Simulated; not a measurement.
# BiEr, PBE: a self-consistent calculation at fixed positions

Program: an electronic-structure code (development build), plane waves with its own PAW datasets. The cell is strained, with displaced atoms. It was generated, and needn't be a real material.

## Input

Lengths are in Å, energies in eV and positions fractional. Keys for the starting density, mixing and convergence are left out.

```yaml
crystal:
  lattice:
    - [-0.023335, 3.056128, 2.994787]
    - [3.016072, -0.032182, 3.003634]
    - [2.992634, 3.041537, -0.008744]
  atoms:
    - { symbol: Bi, position: [0.982346, 0.017636, 0.951349] }
    - { symbol: Er, position: [0.39592, 0.527409, 0.541509] }
kpoints:
  mp_grid: { grid: [5, 5, 5], shift: [0.5, 0.5, 0.0] }
magnetization:
  spin_polarized: false
scf:
  occupations: { method: fermi_dirac }
  lower_state_search: "off"
hamiltonian:
  pseudopotentials: { kind: paw }
  xc: pbe
basis:
  ecutwfc: 420
```

## Result

- Free energy: -24483.3703 eV per cell, -12241.6852 eV per atom (its zero depends on the PAW datasets)
- Energy extrapolated to zero smearing: -24483.1046 eV per cell
- Valence electrons: 37
- k-points at the start of the run: 63
- Spin: not polarised

Electrons near each atom are the smooth valence density's integral over a sphere (radii in Å: Bi 1.40, Er 1.40). The spheres may overlap, only waves up to 11 Å⁻¹ are summed, and the values aren't ionic charges.

| Atom | Electrons |
|---|---|
| Bi 1 | 13.17 |
| Er 2 | 20.13 |

Long-wave Fourier components of the smooth valence density, as its integral over the cell times exp(-iG·r), in electrons:

| h k l | d, Å | Re | Im |
|---|---|---|---|
| 0 1 0 | 3.521 | -6.49 | 1.71 |
| 1 0 0 | 3.507 | -3.42 | -8.68 |
| 0 0 1 | 3.485 | -6.55 | 6.89 |
| 1 1 1 | 3.472 | -6.71 | -0.70 |
| 1 0 1 | 3.065 | 21.0 | 8.93 |
| 0 1 1 | 3.016 | 21.0 | -4.56 |
| 1 1 0 | 3.003 | 20.8 | 6.72 |
| 1 -1 0 | 2.166 | 12.4 | 9.33 |
| 0 1 -1 | 2.151 | 15.6 | -1.00 |
| 2 1 1 | 2.139 | 11.5 | 10.5 |
| 1 1 2 | 2.133 | 15.0 | 2.34 |
| 1 0 -1 | 2.128 | 11.4 | 7.78 |
| 1 2 1 | 2.128 | 15.7 | 1.46 |
| 1 -1 1 | 1.853 | -4.74 | -3.18 |

This state isn't known to be the ground state.
